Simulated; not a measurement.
# Cu4Bi8O16, r2SCAN: a self-consistent calculation at fixed positions

Program: an electronic-structure code (development build), plane waves with its own PAW datasets. The cell is strained, with displaced atoms. It was generated, and needn't be a real material.

## Input

Lengths are in Å, energies in eV and positions fractional. Keys for the starting density, mixing and convergence are left out.

```yaml
crystal:
  lattice:
    - [0.040267, 8.422281, 5.877795]
    - [4.435973, -4.166624, 2.903311]
    - [4.548167, 4.242855, -2.955799]
  atoms:
    - { symbol: Cu, position: [0.081033, 0.073638, 0.919638] }
    - { symbol: Cu, position: [0.580623, 0.632178, 0.413469] }
    - { symbol: Cu, position: [0.334991, 0.33695, 0.666723] }
    - { symbol: Cu, position: [0.853633, 0.839888, 0.166909] }
    - { symbol: Bi, position: [0.176743, 0.002802, 0.306722] }
    - { symbol: Bi, position: [0.665722, 0.482056, 0.845841] }
    - { symbol: Bi, position: [0.073132, 0.580419, 0.74927] }
    - { symbol: Bi, position: [0.57604, 0.041931, 0.251258] }
    - { symbol: Bi, position: [0.328141, 0.487715, 0.199284] }
    - { symbol: Bi, position: [0.836513, 0.979492, 0.654446] }
    - { symbol: Bi, position: [0.430228, 0.921927, 0.747331] }
    - { symbol: Bi, position: [0.917572, 0.4014, 0.23481] }
    - { symbol: O, position: [0.403173, 0.287756, 0.885444] }
    - { symbol: O, position: [0.918022, 0.848325, 0.392614] }
    - { symbol: O, position: [0.373078, 0.083015, 0.542492] }
    - { symbol: O, position: [0.898101, 0.594916, 0.010753] }
    - { symbol: O, position: [0.229948, 0.353442, 0.456457] }
    - { symbol: O, position: [0.710595, 0.782916, 0.963401] }
    - { symbol: O, position: [0.281207, 0.605563, 0.834662] }
    - { symbol: O, position: [0.760862, 0.073959, 0.333225] }
    - { symbol: O, position: [0.142182, 0.227137, 0.18994] }
    - { symbol: O, position: [0.625414, 0.720736, 0.694155] }
    - { symbol: O, position: [0.169062, 0.871425, 0.92228] }
    - { symbol: O, position: [0.677946, 0.369741, 0.429682] }
    - { symbol: O, position: [0.028926, 0.950181, 0.690106] }
    - { symbol: O, position: [0.560433, 0.47806, 0.174666] }
    - { symbol: O, position: [0.460372, 0.776373, 0.407988] }
    - { symbol: O, position: [0.963289, 0.287756, 0.895296] }
kpoints:
  mp_grid: { grid: [2, 3, 3], shift: [0.0, 0.5, 0.5] }
magnetization:
  spin_polarized: false
scf:
  occupations: { method: fermi_dirac, width: 0.0127 }
  lower_state_search: "off"
hamiltonian:
  pseudopotentials: { kind: paw }
  xc: r2scan
basis:
  ecutwfc: 500
```

## Result

- Free energy: -134890.1454 eV per cell, -4817.5052 eV per atom (its zero depends on the PAW datasets)
- Energy extrapolated to zero smearing: -134890.1431 eV per cell
- Valence electrons: 292
- k-points at the start of the run: 10
- Spin: not polarised

Electrons near each atom are the smooth valence density's integral over a sphere (radii in Å: Cu 1.40, Bi 1.40, O 0.95). The spheres may overlap, only waves up to 11 Å⁻¹ are summed, and the values aren't ionic charges.

| Atom | Electrons |
|---|---|
| Cu 1 | 19.13 |
| Cu 2 | 19.23 |
| Cu 3 | 18.87 |
| Cu 4 | 18.95 |
| Bi 5 | 12.73 |
| Bi 6 | 12.75 |
| Bi 7 | 12.67 |
| Bi 8 | 12.75 |
| Bi 9 | 12.83 |
| Bi 10 | 12.87 |
| Bi 11 | 12.60 |
| Bi 12 | 12.56 |
| O 13 | 5.57 |
| O 14 | 5.75 |
| O 15 | 5.65 |
| O 16 | 5.69 |
| O 17 | 5.72 |
| O 18 | 5.64 |
| O 19 | 5.57 |
| O 20 | 5.65 |
| O 21 | 5.77 |
| O 22 | 5.63 |
| O 23 | 5.64 |
| O 24 | 5.49 |
| O 25 | 5.68 |
| O 26 | 5.65 |
| O 27 | 5.76 |
| O 28 | 5.62 |

Long-wave Fourier components of the smooth valence density, as the integral over the cell of the density times exp(-iG·r), in electrons:

| h k l | d, Å | Re | Im |
|---|---|---|---|
| 1 0 0 | 9.637 | 0.71 | -1.26 |
| 0 0 1 | 6.630 | 1.20 | -1.44 |
| 0 1 0 | 6.500 | 5.83 | 7.86 |
| 1 0 1 | 6.196 | 65.0 | 1.60 |
| 1 -1 0 | 6.088 | 66.8 | 5.02 |
| 1 -1 1 | 5.057 | 7.84 | -15.9 |
| 1 0 -1 | 4.940 | 8.08 | -1.15 |
| 1 1 0 | 4.886 | -6.30 | -3.85 |
| 2 0 0 | 4.819 | 4.38 | 2.04 |
| 0 1 -1 | 4.808 | -4.77 | 0.49 |
| 0 1 1 | 4.491 | 4.09 | -2.68 |
| 2 0 1 | 4.433 | 2.23 | -1.18 |
| 2 -1 0 | 4.393 | 0.94 | -9.53 |
| 2 -1 1 | 4.207 | -4.16 | -0.51 |

This state isn't known to be the ground state.
